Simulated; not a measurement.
# CF4Ba2Zn2S2O2, r2SCAN: a self-consistent calculation at fixed positions

Program: an electronic-structure code (development build), plane waves with its own PAW datasets. The cell is a stack of two films. It was generated, and needn't be a real material.

## Input

Lengths are in Å, energies in eV and positions fractional. Keys for the starting density, mixing and convergence are left out.

```yaml
crystal:
  lattice:
    - [6.31017, -0.195941, -0.089196]
    - [-0.123148, 4.294674, 0.174603]
    - [-0.116403, 0.362555, 8.857142]
  atoms:
    - { symbol: C, position: [0.295483, 0.275283, 0.185239] }
    - { symbol: F, position: [0.791272, 0.718722, 0.098015] }
    - { symbol: F, position: [0.469289, 0.375646, 0.088122] }
    - { symbol: F, position: [0.294878, 0.924712, 0.184916] }
    - { symbol: F, position: [0.126143, 0.383369, 0.090444] }
    - { symbol: Ba, position: [0.111404, 0.724212, 0.381817] }
    - { symbol: Ba, position: [0.615622, 0.223573, 0.745086] }
    - { symbol: Zn, position: [0.112386, 0.722909, 0.756578] }
    - { symbol: Zn, position: [0.614993, 0.227364, 0.371316] }
    - { symbol: S, position: [0.116936, 0.226285, 0.636605] }
    - { symbol: S, position: [0.608857, 0.720827, 0.492201] }
    - { symbol: O, position: [0.365941, 0.720389, 0.880205] }
    - { symbol: O, position: [0.864035, 0.724457, 0.882829] }
kpoints:
  mp_grid: { grid: [3, 4, 2], shift: [0.5, 0.5, 0.5] }
magnetization:
  spin_polarized: false
scf:
  occupations: { method: fermi_dirac, width: 0.0631 }
  lower_state_search: "off"
hamiltonian:
  pseudopotentials: { kind: paw }
  xc: r2scan
basis:
  ecutwfc: 500
```

## Result

- Free energy: -25017.5358 eV per cell, -1924.4258 eV per atom (its zero depends on the PAW datasets)
- Energy extrapolated to zero smearing: -25017.4827 eV per cell
- Valence electrons: 100
- k-points at the start of the run: 12
- Spin: not polarised

Electrons near each atom are the smooth valence density's integral over a sphere (radii in Å: C 1.06, F 0.96, Ba 1.40, Zn 1.40, S 1.32, O 0.95). The spheres may overlap, only waves up to 11 Å⁻¹ are summed, and the values aren't ionic charges.

| Atom | Electrons |
|---|---|
| C 1 | 4.44 |
| F 2 | 6.53 |
| F 3 | 6.77 |
| F 4 | 6.82 |
| F 5 | 6.78 |
| Ba 6 | 7.45 |
| Ba 7 | 7.34 |
| Zn 8 | 11.66 |
| Zn 9 | 10.95 |
| S 10 | 5.37 |
| S 11 | 5.34 |
| O 12 | 5.47 |
| O 13 | 5.40 |

Long-wave Fourier components of the smooth valence density, as its integral over the cell times exp(-iG·r), in electrons:

| h k l | d, Å | Re | Im |
|---|---|---|---|
| 0 0 1 | 8.833 | 7.16 | -2.93 |
| 1 0 0 | 6.301 | -2.91 | -9.09 |
| 1 0 -1 | 5.188 | 3.11 | -16.3 |
| 1 0 1 | 5.073 | 1.22 | 4.14 |
| 0 0 2 | 4.417 | -9.68 | -0.90 |
| 0 1 0 | 4.278 | -7.39 | 8.24 |
| 0 1 1 | 3.978 | -20.0 | 6.54 |
| 0 1 -1 | 3.735 | 4.74 | 8.69 |
| 1 0 -2 | 3.658 | 5.46 | 14.2 |
| 1 -1 0 | 3.639 | -7.07 | -17.5 |
| 1 0 2 | 3.577 | -14.2 | 6.28 |
| 1 -1 -1 | 3.466 | 13.7 | 6.15 |
| 1 1 0 | 3.448 | 1.22 | 17.7 |
| 1 -1 1 | 3.272 | 6.61 | -4.31 |

This state isn't known to be the ground state.
